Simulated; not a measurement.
# Ge2YbRh2, r2SCAN: a self-consistent calculation at fixed positions

Program: an electronic-structure code (development build), plane waves with its own PAW datasets. The cell is strained, with displaced atoms. It was generated, and needn't be a real material.

## Input

Lengths are in Å, energies in eV and positions fractional. Keys for the starting density, mixing and convergence are left out.

```yaml
crystal:
  lattice:
    - [0.015786, 4.094109, 0.020778]
    - [4.171312, 0.015786, 0.001954]
    - [2.091128, 2.029206, -5.105312]
  atoms:
    - { symbol: Ge, position: [0.370158, 0.371494, 0.248858] }
    - { symbol: Ge, position: [0.620293, 0.622049, 0.75913] }
    - { symbol: Yb, position: [0.007996, 0.005818, 0.992591] }
    - { symbol: Rh, position: [0.757918, 0.252969, 0.502562] }
    - { symbol: Rh, position: [0.247436, 0.75402, 0.501439] }
kpoints:
  mp_grid: { grid: [5, 5, 4], shift: [0.5, 0.5, 0.5] }
magnetization:
  spin_polarized: false
scf:
  occupations: { method: fermi_dirac }
  lower_state_search: standard
hamiltonian:
  pseudopotentials: { kind: paw }
  xc: r2scan
basis:
  ecutwfc: 500
```

## Result

- Free energy: -35246.7410 eV per cell, -7049.3482 eV per atom (its zero depends on the PAW datasets)
- Energy extrapolated to zero smearing: -35246.6739 eV per cell
- Valence electrons: 86
- k-points at the start of the run: 50
- Spin: not polarised

Electrons near each atom are the smooth valence density's integral over a sphere (radii in Å: Ge 1.40, Yb 1.40, Rh 1.40). The spheres may overlap, only waves up to 11 Å⁻¹ are summed, and the values aren't ionic charges.

| Atom | Electrons |
|---|---|
| Ge 1 | 13.47 |
| Ge 2 | 13.46 |
| Yb 3 | 22.06 |
| Rh 4 | 16.51 |
| Rh 5 | 16.51 |

Long-wave Fourier components of the smooth valence density, as its integral over the cell times exp(-iG·r), in electrons:

| h k l | d, Å | Re | Im |
|---|---|---|---|
| 0 0 1 | 5.117 | -7.49 | 1.30 |
| 0 1 0 | 3.864 | 3.24 | -1.00 |
| 0 1 1 | 3.861 | 2.62 | 0.26 |
| 1 0 0 | 3.814 | 3.96 | -1.41 |
| 1 0 1 | 3.788 | 1.69 | -0.12 |
| 1 1 1 | 2.933 | 14.2 | 0.92 |
| 1 -1 0 | 2.911 | 14.2 | -0.14 |
| 0 1 -1 | 2.642 | 27.2 | -0.70 |
| 0 1 2 | 2.639 | 26.8 | 0.51 |
| 1 0 -1 | 2.634 | 26.7 | -0.79 |
| 1 0 2 | 2.608 | 27.4 | 0.37 |
| 0 0 2 | 2.558 | 15.4 | 1.80 |
| 1 1 0 | 2.553 | 33.0 | -2.00 |
| 1 -1 -1 | 2.537 | 33.5 | -0.54 |

This state isn't known to be the ground state.
